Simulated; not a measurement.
# Nd4Cu4Si12, PBEsol +U: a self-consistent calculation at fixed positions

Program: an electronic-structure code (development build), plane waves with its own PAW datasets. The cell is a known structure type with other elements put in, then strained and with its atoms displaced. It was generated, and needn't be a real material.

## Input

Lengths are in Å, energies in eV and positions fractional. Keys for the starting density, mixing and convergence are left out.

```yaml
crystal:
  lattice:
    - [2.037558, 1.971642, 4.999317]
    - [8.212061, -0.021991, -0.016042]
    - [2.046482, 6.166593, -5.104247]
  atoms:
    - { symbol: Nd, position: [0.354127, 0.099459, 0.209403], spin: 3.0 }
    - { symbol: Nd, position: [0.354542, 0.595666, 0.212727], spin: 3.0 }
    - { symbol: Nd, position: [0.858844, 0.365915, 0.712754], spin: 3.0 }
    - { symbol: Nd, position: [0.834153, 0.874496, 0.700804], spin: 3.0 }
    - { symbol: Cu, position: [0.251412, 0.471969, 0.887769], spin: 1.0 }
    - { symbol: Cu, position: [0.277441, 0.947375, 0.898764], spin: 1.0 }
    - { symbol: Cu, position: [0.774363, 0.200196, 0.412385], spin: 1.0 }
    - { symbol: Cu, position: [0.790237, 0.688905, 0.407669], spin: 1.0 }
    - { symbol: Si, position: [0.442108, 0.250523, 0.52353] }
    - { symbol: Si, position: [0.438403, 0.762269, 0.519642] }
    - { symbol: Si, position: [0.92112, 0.022642, 0.029633] }
    - { symbol: Si, position: [0.924479, 0.511433, 0.036315] }
    - { symbol: Si, position: [0.240922, 0.033204, 0.583954] }
    - { symbol: Si, position: [0.275888, 0.525236, 0.603713] }
    - { symbol: Si, position: [0.743796, 0.31451, 0.086195] }
    - { symbol: Si, position: [0.732864, 0.793383, 0.09845] }
    - { symbol: Si, position: [0.489494, 0.159631, 0.849217] }
    - { symbol: Si, position: [0.473846, 0.687872, 0.832613] }
    - { symbol: Si, position: [0.945107, 0.4361, 0.330065] }
    - { symbol: Si, position: [0.971743, 0.90865, 0.361408] }
kpoints:
  mp_grid: { grid: [4, 3, 3], shift: [0.5, 0.5, 0.5] }
magnetization:
  spin_polarized: true
scf:
  occupations: { method: cold, width: 0.0627 }
hamiltonian:
  pseudopotentials: { kind: paw }
  xc: pbesol
  hubbard:
    sites: [{ species: Nd, l: f, u: 5.34, j: 0.81 }]
    projectors: all-electron-ortho-atomic
basis:
  ecutwfc: 420
```

## Result

- Free energy: -62762.8807 eV per cell, -3138.1440 eV per atom (its zero depends on the PAW datasets)
- Energy extrapolated to zero smearing: -62762.8799 eV per cell
- Valence electrons: 180
- k-points at the start of the run: 18
- Spin: collinear
- Total spin moment of the cell: about 12.7 μB

Electrons near each atom are the smooth valence density's integral over a sphere (radii in Å: Nd 1.40, Cu 1.40, Si 1.40). The spheres may overlap, only waves up to 11 Å⁻¹ are summed, and the values aren't ionic charges. The spin moments are the program's own, from other spheres that don't overlap.

| Atom | Electrons | Spin moment, μB |
|---|---|---|
| Nd 1 | 11.53 | 3.03 |
| Nd 2 | 11.55 | 3.03 |
| Nd 3 | 11.55 | 3.02 |
| Nd 4 | 11.59 | 3.00 |
| Cu 5 | 18.84 | 0.01 |
| Cu 6 | 18.93 | 0.01 |
| Cu 7 | 18.97 | 0.01 |
| Cu 8 | 19.05 | 0.01 |
| Si 9 | 3.67 | 0.00 |
| Si 10 | 3.74 | 0.00 |
| Si 11 | 3.60 | 0.00 |
| Si 12 | 3.85 | 0.00 |
| Si 13 | 3.53 | 0.00 |
| Si 14 | 3.49 | -0.01 |
| Si 15 | 3.55 | -0.01 |
| Si 16 | 3.51 | -0.01 |
| Si 17 | 3.47 | -0.01 |
| Si 18 | 3.52 | -0.01 |
| Si 19 | 3.59 | 0.00 |
| Si 20 | 3.45 | -0.01 |

Long-wave Fourier components of the smooth valence density, as its integral over the cell times exp(-iG·r), in electrons:

| h k l | d, Å | Re | Im |
|---|---|---|---|
| 0 0 1 | 7.614 | -3.06 | 2.65 |
| 0 1 0 | 7.221 | -1.57 | 2.08 |
| 0 1 1 | 6.462 | -0.78 | 2.29 |
| 1 1 0 | 5.374 | -1.32 | -0.44 |
| 1 0 0 | 5.116 | 1.89 | 1.39 |
| 1 0 -1 | 5.027 | -25.8 | -59.8 |
| 1 1 -1 | 4.542 | 0.00 | -2.20 |
| 0 1 -1 | 4.522 | 0.74 | 1.16 |
| 1 1 1 | 4.254 | -1.14 | -2.14 |
| 0 1 2 | 3.977 | 1.14 | -2.12 |
| 0 0 2 | 3.807 | -1.36 | 40.7 |
| 0 2 1 | 3.807 | -1.57 | 42.2 |
| 1 -1 -1 | 3.806 | 1.93 | 5.05 |
| 1 2 0 | 3.796 | 4.18 | -41.0 |

This state isn't known to be the ground state. An open f shell has many self-consistent states, and a run often ends in a higher one.
